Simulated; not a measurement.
# O6Cr2, PBE: a self-consistent calculation at fixed positions

Program: an electronic-structure code (development build), plane waves with its own PAW datasets. The cell is strained, with displaced atoms. It was generated, and needn't be a real material.

## Input

Lengths are in Å, energies in eV and positions fractional. Keys for the starting density, mixing and convergence are left out.

```yaml
crystal:
  lattice:
    - [2.45327197, 4.36260052, -0.0281525]
    - [2.35227398, -4.30607611, 0.18487456]
    - [-0.18794212, 0.14297235, -5.77457495]
  atoms:
    - { symbol: O, position: [0.15296042, 0.45566355, 0.76248535] }
    - { symbol: O, position: [0.46376123, 0.14750607, 0.25293397] }
    - { symbol: Cr, position: [0.87754279, 0.09407599, 0.75962642] }
    - { symbol: Cr, position: [0.10657099, 0.90473327, 0.24957251] }
    - { symbol: O, position: [0.87711869, 0.87959618, 0.01458531] }
    - { symbol: O, position: [0.89521341, 0.89425724, 0.49659084] }
    - { symbol: O, position: [0.66262787, 0.21963392, 0.74951771] }
    - { symbol: O, position: [0.20271468, 0.64855959, 0.23355469] }
kpoints:
  mp_grid: { grid: [4, 4, 3], shift: [0.0, 0.5, 0.0] }
magnetization:
  spin_polarized: false
scf:
  occupations: { method: fermi_dirac, width: 0.1028 }
  lower_state_search: "off"
hamiltonian:
  pseudopotentials: { kind: paw }
  xc: pbe
basis:
  ecutwfc: 420
```

## Result

- Free energy: -10155.7136 eV per cell, -1269.4642 eV per atom (its zero depends on the PAW datasets)
- Energy extrapolated to zero smearing: -10155.7127 eV per cell
- Valence electrons: 64
- k-points at the start of the run: 24
- Spin: not polarised

Electrons near each atom are the smooth valence density's integral over a sphere (radii in Å: O 0.95, Cr 1.40). The spheres may overlap, only waves up to 11 Å⁻¹ are summed, and the values aren't ionic charges.

| Atom | Electrons |
|---|---|
| O 1 | 5.67 |
| O 2 | 5.73 |
| Cr 3 | 16.68 |
| Cr 4 | 16.90 |
| O 5 | 5.68 |
| O 6 | 5.73 |
| O 7 | 5.79 |
| O 8 | 5.69 |

Long-wave Fourier components of the smooth valence density, as its integral over the cell times exp(-iG·r), in electrons:

| h k l | d, Å | Re | Im |
|---|---|---|---|
| 0 0 1 | 5.760 | 1.63 | -0.70 |
| 1 -1 0 | 4.329 | 2.48 | 0.36 |
| 1 0 0 | 4.243 | 20.9 | 1.66 |
| 0 1 0 | 4.151 | 21.7 | 0.37 |
| 1 -1 1 | 3.548 | -25.5 | 0.23 |
| 0 1 -1 | 3.505 | -18.1 | 4.51 |
| 1 0 -1 | 3.472 | 19.0 | -2.46 |
| 1 -1 -1 | 3.380 | 24.0 | 2.25 |
| 1 0 1 | 3.362 | -17.7 | 2.47 |
| 0 1 1 | 3.245 | 16.5 | -3.59 |
| 0 0 2 | 2.880 | -26.2 | 0.32 |
| 2 -1 0 | 2.502 | 4.57 | 12.6 |
| 0 1 -2 | 2.462 | -6.45 | 9.37 |
| 1 -1 2 | 2.456 | 12.3 | 0.06 |

This state isn't known to be the ground state.
